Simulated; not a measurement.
# Ga2Ca2N2Si2S2Hf2, r2SCAN: a self-consistent calculation at fixed positions

Program: an electronic-structure code (development build), plane waves with its own PAW datasets. The cell is a stack of two films. It was generated, and needn't be a real material.

## Input

Lengths are in Å, energies in eV and positions fractional. Keys for the starting density, mixing and convergence are left out.

```yaml
crystal:
  lattice:
    - [3.580234, -0.061708, 0.010436]
    - [0.061708, -3.437474, 0.012603]
    - [0.046149, -0.055733, 15.541332]
  atoms:
    - { symbol: Ga, position: [0.595172, 0.444222, 0.137905] }
    - { symbol: Ga, position: [0.142218, 0.983297, 0.069653] }
    - { symbol: Ca, position: [0.621411, 0.440074, 0.419167] }
    - { symbol: Ca, position: [0.131171, 0.949369, 0.265352] }
    - { symbol: "N", position: [0.615463, 0.412797, 0.266733] }
    - { symbol: "N", position: [0.079464, 0.98734, 0.42694] }
    - { symbol: Si, position: [0.319238, 0.084354, 0.555513] }
    - { symbol: Si, position: [0.791675, 0.635212, 0.559767] }
    - { symbol: S, position: [0.774292, 0.157481, 0.869627] }
    - { symbol: S, position: [0.268221, 0.662702, 0.761495] }
    - { symbol: Hf, position: [0.768789, 0.16917, 0.69535] }
    - { symbol: Hf, position: [0.25257, 0.644687, 0.925845] }
kpoints:
  mp_grid: { grid: [5, 5, 2], shift: [0.0, 0.5, 0.0] }
magnetization:
  spin_polarized: false
scf:
  occupations: { method: methfessel_paxton, width: 0.1047 }
  lower_state_search: "off"
hamiltonian:
  pseudopotentials: { kind: paw }
  xc: r2scan
basis:
  ecutwfc: 500
```

## Result

- Free energy: -46556.0085 eV per cell, -3879.6674 eV per atom (its zero depends on the PAW datasets)
- Energy extrapolated to zero smearing: -46556.0085 eV per cell
- Valence electrons: 128
- k-points at the start of the run: 26
- Spin: not polarised

Electrons near each atom are the smooth valence density's integral over a sphere (radii in Å: Ga 1.40, Ca 1.40, N 1.02, Si 1.40, S 1.32, Hf 1.40). The spheres may overlap, only waves up to 11 Å⁻¹ are summed, and the values aren't ionic charges.

| Atom | Electrons |
|---|---|
| Ga 1 | 12.17 |
| Ga 2 | 12.22 |
| Ca 3 | 8.92 |
| Ca 4 | 8.66 |
| N 5 | 4.79 |
| N 6 | 4.70 |
| Si 7 | 3.65 |
| Si 8 | 3.81 |
| S 9 | 5.60 |
| S 10 | 5.58 |
| Hf 11 | 24.03 |
| Hf 12 | 24.02 |

Long-wave Fourier components of the smooth valence density, as its integral over the cell times exp(-iG·r), in electrons:

| h k l | d, Å | Re | Im |
|---|---|---|---|
| 0 0 1 | 15.541 | 16.9 | 11.5 |
| 0 0 2 | 7.770 | -4.94 | -1.49 |
| 0 0 3 | 5.180 | 11.7 | -3.63 |
| 0 0 4 | 3.885 | -7.11 | 32.4 |
| 1 0 0 | 3.579 | 0.01 | -1.67 |
| 1 0 1 | 3.492 | -7.39 | -22.2 |
| 1 0 -1 | 3.483 | 9.11 | -31.7 |
| 0 1 0 | 3.436 | -0.79 | -5.54 |
| 0 1 1 | 3.360 | -3.35 | 21.5 |
| 0 1 -1 | 3.350 | -12.6 | 12.7 |
| 1 0 2 | 3.257 | 23.3 | -23.5 |
| 1 0 -2 | 3.243 | -19.8 | -25.8 |
| 0 1 2 | 3.151 | -27.2 | 5.68 |
| 0 1 -2 | 3.134 | 12.2 | 31.7 |

This state isn't known to be the ground state.
